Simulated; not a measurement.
# Ga2H2Sr, PBE: a self-consistent calculation at fixed positions

Program: an electronic-structure code (development build), plane waves with its own PAW datasets. The cell is strained, with displaced atoms. It was generated, and needn't be a real material.

## Input

Lengths are in Å, energies in eV and positions fractional. Keys for the starting density, mixing and convergence are left out.

```yaml
crystal:
  lattice:
    - [2.167873, 3.972766, 0.007134]
    - [-2.226311, 4.006506, -0.039202]
    - [0.049561, -0.019803, 4.87821]
  atoms:
    - { symbol: Ga, position: [0.340681, 0.331885, 0.468774] }
    - { symbol: Ga, position: [0.669372, 0.669589, 0.530102] }
    - { symbol: H, position: [0.339565, 0.328317, 0.106287] }
    - { symbol: H, position: [0.664169, 0.673477, 0.897187] }
    - { symbol: Sr, position: [0.997516, 0.995526, 0.998806] }
kpoints:
  mp_grid: { grid: [5, 5, 4], shift: [0.0, 0.5, 0.5] }
magnetization:
  spin_polarized: false
scf:
  occupations: { method: fermi_dirac }
  lower_state_search: "off"
hamiltonian:
  pseudopotentials: { kind: paw }
  xc: pbe
basis:
  ecutwfc: 420
```

## Result

- Free energy: -11143.9905 eV per cell, -2228.7981 eV per atom (its zero depends on the PAW datasets)
- Energy extrapolated to zero smearing: -11143.9861 eV per cell
- Valence electrons: 38
- k-points at the start of the run: 50
- Spin: not polarised

Electrons near each atom are the smooth valence density's integral over a sphere (radii in Å: Ga 1.40, H 0.66, Sr 1.40). The spheres may overlap, only waves up to 11 Å⁻¹ are summed, and the values aren't ionic charges.

| Atom | Electrons |
|---|---|
| Ga 1 | 12.11 |
| Ga 2 | 12.09 |
| H 3 | 0.65 |
| H 4 | 0.64 |
| Sr 5 | 7.97 |

Long-wave Fourier components of the smooth valence density, as its integral over the cell times exp(-iG·r), in electrons:

| h k l | d, Å | Re | Im |
|---|---|---|---|
| 0 0 1 | 4.877 | -13.5 | -0.04 |
| 1 1 0 | 3.989 | -5.17 | 0.66 |
| 0 1 0 | 3.873 | -4.88 | 0.22 |
| 1 0 0 | 3.824 | -5.48 | 0.43 |
| 1 1 -1 | 3.100 | 9.41 | -0.05 |
| 1 1 1 | 3.076 | 17.0 | -0.16 |
| 0 1 -1 | 3.066 | 16.8 | 0.00 |
| 1 0 1 | 3.030 | 9.49 | -0.03 |
| 0 1 1 | 3.001 | 8.96 | 0.18 |
| 1 0 -1 | 2.989 | 16.8 | -0.39 |
| 0 0 2 | 2.439 | 18.7 | 0.15 |
| 1 2 0 | 2.290 | 19.4 | -0.43 |
| 2 1 0 | 2.260 | 19.1 | -0.88 |
| 1 -1 0 | 2.197 | 18.6 | -0.44 |

This state isn't known to be the ground state.
